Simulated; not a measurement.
# Cd6Tm2, PBE: a self-consistent calculation at fixed positions

Program: an electronic-structure code (development build), plane waves with its own PAW datasets. The cell matches entry 1524116 of the Crystallography Open Database, at 1.046 times its volume per atom.

## Input

Lengths are in Å, energies in eV and positions fractional. Keys for the starting density, mixing and convergence are left out.

```yaml
crystal:
  lattice:
    - [3.60476996, 5.3881237, 0.0]
    - [3.60476996, -5.3881237, 0.0]
    - [0.0, 0.0, -4.86692157]
  atoms:
    - { symbol: Cd, position: [0.8249, 0.1751, 0.75] }
    - { symbol: Cd, position: [0.1751, 0.8249, 0.25] }
    - { symbol: Cd, position: [0.3079, 0.1179, 0.75] }
    - { symbol: Cd, position: [0.6921, 0.8821, 0.25] }
    - { symbol: Cd, position: [0.1179, 0.3079, 0.25] }
    - { symbol: Cd, position: [0.8821, 0.6921, 0.75] }
    - { symbol: Tm, position: [0.3679, 0.6321, 0.75], spin: 2.0 }
    - { symbol: Tm, position: [0.6321, 0.3679, 0.25], spin: -2.0 }
kpoints:
  mp_grid: { grid: [3, 3, 4], shift: [0.5, 0.5, 0.5] }
magnetization:
  spin_polarized: true
scf:
  occupations: { method: fermi_dirac, width: 0.0157 }
hamiltonian:
  pseudopotentials: { kind: paw }
  xc: pbe
basis:
  ecutwfc: 420
```

## Result

- Free energy: -75351.8806 eV per cell, -9418.9851 eV per atom (its zero depends on the PAW datasets)
- Energy extrapolated to zero smearing: -75351.8755 eV per cell
- Valence electrons: 166
- k-points at the start of the run: 18 (the crystal's symmetry wasn't imposed)
- Spin: collinear
- Total spin moment of the cell: about -0.1 μB

Electrons near each atom are the smooth valence density's integral over a sphere (radii in Å: Cd 1.40, Tm 1.40). The spheres may overlap, only waves up to 11 Å⁻¹ are summed, and the values aren't ionic charges. The spin moments are the program's own, from other spheres that don't overlap.

| Atom | Electrons | Spin moment, μB |
|---|---|---|
| Cd 1 | 18.79 | -0.01 |
| Cd 2 | 18.79 | 0.00 |
| Cd 3 | 18.78 | -0.01 |
| Cd 4 | 18.78 | -0.01 |
| Cd 5 | 18.78 | -0.01 |
| Cd 6 | 18.78 | -0.01 |
| Tm 7 | 20.83 | 1.26 |
| Tm 8 | 20.82 | -1.29 |

Long-wave Fourier components of the smooth valence density, as its integral over the cell times exp(-iG·r), in electrons:

| h k l | d, Å | Re | Im |
|---|---|---|---|
| 0 1 0 | 5.992 | 2.26 | 0.00 |
| 1 0 0 | 5.992 | 2.26 | 0.00 |
| 1 -1 0 | 5.388 | 1.60 | 0.00 |
| 0 1 1 | 3.778 | -6.63 | 0.00 |
| 0 1 -1 | 3.778 | 6.63 | 0.00 |
| 1 0 1 | 3.778 | 6.63 | 0.00 |
| 1 0 -1 | 3.778 | -6.63 | 0.00 |
| 1 -1 1 | 3.612 | -2.78 | 0.00 |
| 1 -1 -1 | 3.612 | 2.79 | 0.00 |
| 1 1 0 | 3.605 | 10.9 | 0.00 |
| 1 -2 0 | 3.215 | -4.69 | 0.00 |
| 2 -1 0 | 3.215 | -4.69 | 0.00 |
| 0 2 0 | 2.996 | -36.4 | 0.00 |
| 2 0 0 | 2.996 | -36.4 | 0.00 |

This state isn't known to be the ground state. An open f shell has many self-consistent states, and a run often ends in a higher one.
